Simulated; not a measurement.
# CoSe4SnCu2, r2SCAN +U: a self-consistent calculation at fixed positions

Program: an electronic-structure code (development build), plane waves with its own PAW datasets. The cell is a slab in vacuum. It was generated, and needn't be a real material.

## Input

Lengths are in Å, energies in eV and positions fractional. Keys for the starting density, mixing and convergence are left out.

```yaml
crystal:
  lattice:
    - [5.886252, 0.0, 0.0]
    - [0.056198, 5.845534, 0.0]
    - [0.0, 0.0, 21.25970548]
  atoms:
    - { symbol: Co, position: [0.071287, 0.056076, 0.39981739] }
    - { symbol: Se, position: [0.795473, 0.813329, 0.59676847] }
    - { symbol: Se, position: [0.832769, 0.274126, 0.46691651] }
    - { symbol: Se, position: [0.321544, 0.330452, 0.60018261] }
    - { symbol: Se, position: [0.294518, 0.809281, 0.46283039] }
    - { symbol: Sn, position: [0.560654, 0.559518, 0.40061434] }
    - { symbol: Cu, position: [0.027871, 0.553693, 0.53254355] }
    - { symbol: Cu, position: [0.528199, 0.06865, 0.53182991] }
kpoints:
  mp_grid: { grid: [3, 3, 1], shift: [0.0, 0.5, 0.0] }
magnetization:
  spin_polarized: false
scf:
  occupations: { method: fermi_dirac, width: 0.116 }
  lower_state_search: "off"
hamiltonian:
  pseudopotentials: { kind: paw }
  xc: r2scan
  hubbard:
    projectors: all-electron-ortho-atomic
    sites:
      - { species: Co, l: d, u_eff: 1.62 }
      - { species: Cu, l: d, u_eff: 1.49 }
efield:
  axis: 3
  dipole_correction: true
  amplitude: -0.073
basis:
  ecutwfc: 500
```

## Result

- Free energy: -46338.5378 eV per cell, -5792.3172 eV per atom (its zero depends on the PAW datasets)
- Energy extrapolated to zero smearing: -46338.2977 eV per cell
- Valence electrons: 133
- k-points at the start of the run: 5
- Spin: not polarised

Electrons near each atom are the smooth valence density's integral over a sphere (radii in Å: Co 1.39, Se 1.40, Sn 1.40, Cu 1.40). The spheres may overlap, only waves up to 11 Å⁻¹ are summed, and the values aren't ionic charges.

| Atom | Electrons |
|---|---|
| Co 1 | 16.20 |
| Se 2 | 14.74 |
| Se 3 | 15.07 |
| Se 4 | 14.72 |
| Se 5 | 15.14 |
| Sn 6 | 12.09 |
| Cu 7 | 18.34 |
| Cu 8 | 18.36 |

Eigenvalues of the Hubbard occupation matrices (for one spin):

- Co 1 3d: 0.33 0.72 0.96 0.97 0.97
- Cu 7 3d: 0.94 0.96 0.97 0.98 0.99
- Cu 8 3d: 0.94 0.96 0.97 0.99 0.99

Long-wave Fourier components of the smooth valence density, as its integral over the cell times exp(-iG·r), in electrons:

| h k l | d, Å | Re | Im |
|---|---|---|---|
| 0 0 1 | 21.260 | -119 | 1.17 |
| 0 0 2 | 10.630 | 81.3 | -2.43 |
| 0 0 3 | 7.087 | -35.8 | 3.70 |
| 1 0 0 | 5.886 | 4.00 | -2.77 |
| 0 1 0 | 5.846 | 4.61 | -2.71 |
| 1 0 1 | 5.673 | -6.09 | -1.40 |
| 1 0 -1 | 5.673 | -1.64 | 5.85 |
| 0 1 1 | 5.636 | -4.58 | -1.46 |
| 0 1 -1 | 5.636 | -3.87 | 6.49 |
| 0 0 4 | 5.315 | -1.78 | -4.86 |
| 1 0 2 | 5.149 | 7.29 | 5.24 |
| 1 0 -2 | 5.149 | -0.62 | -6.85 |
| 0 1 2 | 5.122 | 3.74 | 4.67 |
| 0 1 -2 | 5.122 | 2.36 | -8.73 |

This state isn't known to be the ground state.
